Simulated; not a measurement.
# Au2B4, r2SCAN: a self-consistent calculation at fixed positions

Program: an electronic-structure code (development build), plane waves with its own PAW datasets. The cell is a known structure type with other elements put in, at an estimated volume. It was generated, and needn't be a real material.

## Input

Lengths are in Å, energies in eV and positions fractional. Keys for the starting density, mixing and convergence are left out.

```yaml
crystal:
  lattice:
    - [0.0, 0.0, 4.080206]
    - [2.642302, -2.642302, 2.040103]
    - [2.642302, 2.642302, -2.040103]
  atoms:
    - { symbol: Au, position: [0.25, 0.0, 0.0] }
    - { symbol: Au, position: [0.75, 0.0, 0.0] }
    - { symbol: B, position: [0.667, 0.5, 0.834] }
    - { symbol: B, position: [0.167, 0.166, 0.5] }
    - { symbol: B, position: [0.333, 0.5, 0.166] }
    - { symbol: B, position: [0.833, 0.834, 0.5] }
kpoints:
  mp_grid: { grid: [6, 5, 5], shift: [0.0, 0.5, 0.5] }
magnetization:
  spin_polarized: false
scf:
  occupations: { method: fermi_dirac }
  lower_state_search: "off"
hamiltonian:
  pseudopotentials: { kind: paw }
  xc: r2scan
basis:
  ecutwfc: 500
```

## Result

- Free energy: -26931.7798 eV per cell, -4488.6300 eV per atom (its zero depends on the PAW datasets)
- Energy extrapolated to zero smearing: -26931.7543 eV per cell
- Valence electrons: 50
- k-points at the start of the run: 48
- Spin: not polarised

Electrons near each atom are the smooth valence density's integral over a sphere (radii in Å: Au 1.40, B 1.15). The spheres may overlap, only waves up to 11 Å⁻¹ are summed, and the values aren't ionic charges.

| Atom | Electrons |
|---|---|
| Au 1 | 20.18 |
| Au 2 | 20.18 |
| B 3 | 2.80 |
| B 4 | 2.80 |
| B 5 | 2.80 |
| B 6 | 2.80 |

Long-wave Fourier components of the smooth valence density, as its integral over the cell times exp(-iG·r), in electrons:

| h k l | d, Å | Re | Im |
|---|---|---|---|
| 0 0 1 | 3.737 | 25.5 | 0.00 |
| 0 1 0 | 3.737 | 25.5 | 0.00 |
| 0 1 -1 | 2.642 | 18.6 | 0.00 |
| 0 1 1 | 2.642 | 18.7 | 0.00 |
| 1 0 -2 | 2.045 | 1.41 | 0.00 |
| 1 1 -2 | 2.045 | -1.41 | 0.00 |
| 1 0 1 | 2.045 | -1.41 | 0.00 |
| 1 -1 0 | 2.045 | 1.41 | 0.00 |
| 1 1 1 | 2.045 | 1.41 | 0.00 |
| 1 2 0 | 2.045 | -1.41 | 0.00 |
| 1 2 -1 | 2.045 | 1.41 | 0.00 |
| 1 -1 -1 | 2.045 | -1.41 | 0.00 |
| 2 1 -1 | 2.040 | -12.7 | 0.00 |
| 0 0 2 | 1.868 | 12.8 | 0.00 |

This state isn't known to be the ground state.
